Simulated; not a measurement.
# Sr2Cd2B2S8, a composed functional: a self-consistent calculation at fixed positions

Program: an electronic-structure code (development build), plane waves with its own PAW datasets. The cell is a known structure type with other elements put in, at an estimated volume. It was generated, and needn't be a real material.

## Input

Lengths are in Å, energies in eV and positions fractional. Keys for the starting density, mixing and convergence are left out.

```yaml
crystal:
  lattice:
    - [-10.093332, 0.0, 0.0]
    - [0.0, -4.984332, 3.126478]
    - [0.0, 4.984332, 3.126478]
  atoms:
    - { symbol: Sr, position: [0.0, 0.0, 0.0] }
    - { symbol: Sr, position: [0.5, 0.0, 0.0] }
    - { symbol: Cd, position: [0.25, 0.61211, 0.27383] }
    - { symbol: Cd, position: [0.75, 0.27383, 0.61211] }
    - { symbol: B, position: [0.25, 0.2701, 0.7057] }
    - { symbol: B, position: [0.75, 0.7057, 0.2701] }
    - { symbol: S, position: [0.5834, 0.9133, 0.4641] }
    - { symbol: S, position: [0.4166, 0.4641, 0.9133] }
    - { symbol: S, position: [0.9166, 0.9133, 0.4641] }
    - { symbol: S, position: [0.0834, 0.4641, 0.9133] }
    - { symbol: S, position: [0.25, 0.9147, 0.7091] }
    - { symbol: S, position: [0.75, 0.7091, 0.9147] }
    - { symbol: S, position: [0.25, 0.1958, 0.3282] }
    - { symbol: S, position: [0.75, 0.3282, 0.1958] }
kpoints:
  mp_grid: { grid: [2, 4, 4], shift: [0.0, 0.5, 0.5] }
magnetization:
  spin_polarized: false
scf:
  occupations: { method: fermi_dirac }
  lower_state_search: "off"
hamiltonian:
  pseudopotentials: { kind: paw }
  xc: { exchange: { b88: 0.42, rpw86: 0.58 }, correlation: pbe }
basis:
  ecutwfc: 420
```

## Result

- Free energy: -31342.5476 eV per cell, -2238.7534 eV per atom (its zero depends on the PAW datasets)
- Energy extrapolated to zero smearing: -31342.3795 eV per cell
- Valence electrons: 114
- k-points at the start of the run: 12
- Spin: not polarised

Electrons near each atom are the smooth valence density's integral over a sphere (radii in Å: Sr 1.40, Cd 1.40, B 1.15, S 1.32). The spheres may overlap, only waves up to 11 Å⁻¹ are summed, and the values aren't ionic charges.

| Atom | Electrons |
|---|---|
| Sr 1 | 8.03 |
| Sr 2 | 8.03 |
| Cd 3 | 18.80 |
| Cd 4 | 18.80 |
| B 5 | 2.62 |
| B 6 | 2.62 |
| S 7 | 5.29 |
| S 8 | 5.29 |
| S 9 | 5.29 |
| S 10 | 5.29 |
| S 11 | 5.37 |
| S 12 | 5.37 |
| S 13 | 5.31 |
| S 14 | 5.31 |

Long-wave Fourier components of the smooth valence density, as its integral over the cell times exp(-iG·r), in electrons:

| h k l | d, Å | Re | Im |
|---|---|---|---|
| 0 0 1 | 5.297 | -0.80 | -4.78 |
| 0 1 0 | 5.297 | -0.80 | -4.78 |
| 2 0 0 | 5.047 | -33.0 | 0.00 |
| 0 1 -1 | 4.984 | -16.1 | 0.00 |
| 1 0 1 | 4.690 | -17.8 | -9.50 |
| 1 0 -1 | 4.690 | 17.8 | -9.50 |
| 1 1 0 | 4.690 | 17.8 | 9.50 |
| 1 -1 0 | 4.690 | -17.8 | 9.50 |
| 1 1 -1 | 4.469 | -25.4 | 0.00 |
| 1 -1 1 | 4.469 | 25.4 | 0.00 |
| 2 0 1 | 3.654 | 23.7 | 7.39 |
| 2 0 -1 | 3.654 | 23.7 | -7.39 |
| 2 1 0 | 3.654 | 23.7 | 7.39 |
| 2 -1 0 | 3.654 | 23.7 | -7.39 |

This state isn't known to be the ground state.
